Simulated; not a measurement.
# BiP, HSE06: a self-consistent calculation at fixed positions

Program: an electronic-structure code (development build), plane waves with its own PAW datasets. The cell is a known structure type with other elements put in, then strained and with its atoms displaced. It was generated, and needn't be a real material.

## Input

Lengths are in Å, energies in eV and positions fractional. Keys for the starting density, mixing and convergence are left out.

```yaml
crystal:
  lattice:
    - [0.012965, 3.015189, 2.886777]
    - [2.871497, 0.118306, 2.781435]
    - [2.973391, 3.011741, 0.016413]
  atoms:
    - { symbol: Bi, position: [0.956648, 0.873948, 0.02585] }
    - { symbol: P, position: [0.616664, 0.467144, 0.451952] }
kpoints:
  mp_grid: { grid: [3, 3, 3], shift: [0, 0, 0] }
magnetization:
  spin_polarized: false
scf:
  occupations: { method: fermi_dirac, width: 0.0776 }
hamiltonian:
  pseudopotentials: { kind: paw }
  xc: hse06
basis:
  ecutwfc: 420
```

## Result

The hybrid ran on the mesh above. Its free energy and density were then corrected to a 5×6×5 mesh, by adding the change that a PBE run showed between the two meshes.

- Free energy: -13154.3608 eV per cell, -6577.1804 eV per atom (its zero depends on the PAW datasets)
- Valence electrons: 20
- k-points at the start of the run: 14
- Spin: not polarised

Electrons near each atom are the smooth valence density's integral over a sphere (radii in Å: Bi 1.40, P 1.39). The spheres may overlap, only waves up to 11 Å⁻¹ are summed, and the values aren't ionic charges.

| Atom | Electrons |
|---|---|
| Bi 1 | 13.08 |
| P 2 | 4.89 |

Long-wave Fourier components of the smooth valence density, as its integral over the cell times exp(-iG·r), in electrons:

| h k l | d, Å | Re | Im |
|---|---|---|---|
| 1 1 1 | 3.398 | 3.33 | 7.44 |
| 1 0 0 | 3.384 | 6.85 | 3.85 |
| 0 0 1 | 3.374 | 6.54 | -2.09 |
| 0 1 0 | 3.220 | 3.92 | 5.59 |
| 1 0 1 | 2.950 | 9.32 | 0.11 |
| 0 1 1 | 2.913 | 7.68 | 5.34 |
| 1 1 0 | 2.823 | 4.94 | 5.46 |
| 1 1 2 | 2.116 | 4.12 | 3.36 |
| 2 1 1 | 2.085 | 2.01 | 3.99 |
| 1 0 -1 | 2.061 | 4.33 | 1.59 |
| 1 -1 0 | 2.033 | 4.18 | -2.57 |
| 0 1 -1 | 1.997 | 2.79 | 3.46 |
| 1 2 1 | 1.995 | -0.25 | 4.27 |
| 2 1 2 | 1.806 | 1.88 | 3.14 |

This state isn't known to be the ground state.
